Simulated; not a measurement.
# Zn, PBE: a self-consistent calculation at fixed positions

Program: an electronic-structure code (development build), plane waves with its own PAW datasets. The system is an isolated atom, molecule or cluster in a periodic box.

## Input

Lengths are in Å, energies in eV and positions fractional. Keys for the starting density, mixing and convergence are left out.

```yaml
crystal:
  lattice:
    - [9.471966, 0.0, 0.0]
    - [0.0, 6.553007, 0.0]
    - [0.0, 0.0, 8.455359]
  atoms:
    - { symbol: Zn, position: [0.293444, 0.614722, 0.018846] }
kpoints:
  mp_grid: { grid: [1, 1, 1], shift: [0.0, 0.0, 0.0] }
magnetization:
  spin_polarized: false
scf:
  occupations: { method: fermi_dirac }
  lower_state_search: "off"
hamiltonian:
  pseudopotentials: { kind: paw }
  xc: pbe
basis:
  ecutwfc: 420
```

## Result

- Free energy: -3317.9777 eV per cell, -3317.9777 eV per atom (its zero depends on the PAW datasets)
- Energy extrapolated to zero smearing: -3317.9777 eV per cell
- Valence electrons: 12
- k-points at the start of the run: 1
- Spin: not polarised

Electrons near each atom are the smooth valence density's integral over a sphere (radii in Å: Zn 1.40). The spheres may overlap, only waves up to 11 Å⁻¹ are summed, and the values aren't ionic charges.

| Atom | Electrons |
|---|---|
| Zn 1 | 10.81 |

Long-wave Fourier components of the smooth valence density, as its integral over the cell times exp(-iG·r), in electrons:

| h k l | d, Å | Re | Im |
|---|---|---|---|
| 1 0 0 | 9.472 | -3.09 | -11.0 |
| 0 0 1 | 8.455 | 11.3 | -1.34 |
| 0 1 0 | 6.553 | -8.21 | 7.21 |
| 1 0 1 | 6.308 | -4.14 | -10.0 |
| 1 0 -1 | 6.308 | -1.67 | -10.7 |
| 1 1 0 | 5.389 | 8.80 | 5.73 |
| 1 -1 0 | 5.389 | -4.55 | 9.47 |
| 0 1 1 | 5.180 | -6.95 | 7.74 |
| 0 1 -1 | 5.180 | -8.57 | 5.89 |
| 2 0 0 | 4.736 | -8.69 | 5.28 |
| 1 1 1 | 4.545 | 8.99 | 4.44 |
| 1 1 -1 | 4.545 | 7.70 | 6.43 |
| 1 -1 1 | 4.545 | -3.24 | 9.49 |
| 1 -1 -1 | 4.545 | -5.38 | 8.47 |

This state isn't known to be the ground state.
